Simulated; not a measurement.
# LiNi2Ge, a composed functional +U: a self-consistent calculation at fixed positions

Program: an electronic-structure code (development build), plane waves with its own PAW datasets. The cell is a known structure type with other elements put in, at an estimated volume. It was generated, and needn't be a real material.

## Input

Lengths are in Å, energies in eV and positions fractional. Keys for the starting density, mixing and convergence are left out.

```yaml
crystal:
  lattice:
    - [0.0, 2.836235, 2.836235]
    - [2.836235, 0.0, 2.836235]
    - [2.836235, 2.836235, 0.0]
  atoms:
    - { symbol: Li, position: [0.5, 0.5, 0.5] }
    - { symbol: Ni, position: [0.25, 0.25, 0.25] }
    - { symbol: Ni, position: [0.75, 0.75, 0.75] }
    - { symbol: Ge, position: [0.0, 0.0, 0.0] }
kpoints:
  mp_grid: { grid: [6, 6, 6], shift: [0.0, 0.0, 0.0] }
magnetization:
  spin_polarized: false
scf:
  occupations: { method: cold, width: 0.0418 }
  lower_state_search: "off"
hamiltonian:
  pseudopotentials: { kind: paw }
  xc: { exchange: { b88: 0.55, slater: 0.45 }, correlation: pbe }
  hubbard:
    projectors: all-electron-ortho-atomic
    sites: [{ species: Ni, l: d, u_eff: 4.34 }]
basis:
  ecutwfc: 420
```

## Result

- Free energy: -16050.4638 eV per cell, -4012.6159 eV per atom (its zero depends on the PAW datasets)
- Energy extrapolated to zero smearing: -16050.4634 eV per cell
- Valence electrons: 53
- k-points at the start of the run: 16
- Spin: not polarised

Electrons near each atom are the smooth valence density's integral over a sphere (radii in Å: Li 1.40, Ni 1.38, Ge 1.40). The spheres may overlap, only waves up to 11 Å⁻¹ are summed, and the values aren't ionic charges.

| Atom | Electrons |
|---|---|
| Li 1 | 3.45 |
| Ni 2 | 17.79 |
| Ni 3 | 17.79 |
| Ge 4 | 13.18 |

Eigenvalues of the Hubbard occupation matrices (for one spin):

- Ni 2 3d: 0.90 0.90 0.92 0.92 0.92
- Ni 3 3d: 0.90 0.90 0.92 0.92 0.92

Long-wave Fourier components of the smooth valence density, as its integral over the cell times exp(-iG·r), in electrons:

| h k l | d, Å | Re | Im |
|---|---|---|---|
| 0 0 1 | 3.275 | 8.09 | 0.00 |
| 0 1 0 | 3.275 | 8.09 | 0.00 |
| 1 0 0 | 3.275 | 8.09 | 0.00 |
| 1 1 1 | 3.275 | 8.09 | 0.00 |
| 0 1 1 | 2.836 | -15.4 | 0.00 |
| 1 0 1 | 2.836 | -15.4 | 0.00 |
| 1 1 0 | 2.836 | -15.4 | 0.00 |
| 1 2 1 | 2.006 | 29.8 | 0.00 |
| 2 1 1 | 2.006 | 29.8 | 0.00 |
| 0 1 -1 | 2.006 | 29.8 | 0.00 |
| 1 0 -1 | 2.006 | 29.8 | 0.00 |
| 1 1 2 | 2.006 | 29.8 | 0.00 |
| 1 -1 0 | 2.006 | 29.8 | 0.00 |
| 0 1 2 | 1.710 | 5.00 | 0.00 |

This state isn't known to be the ground state.
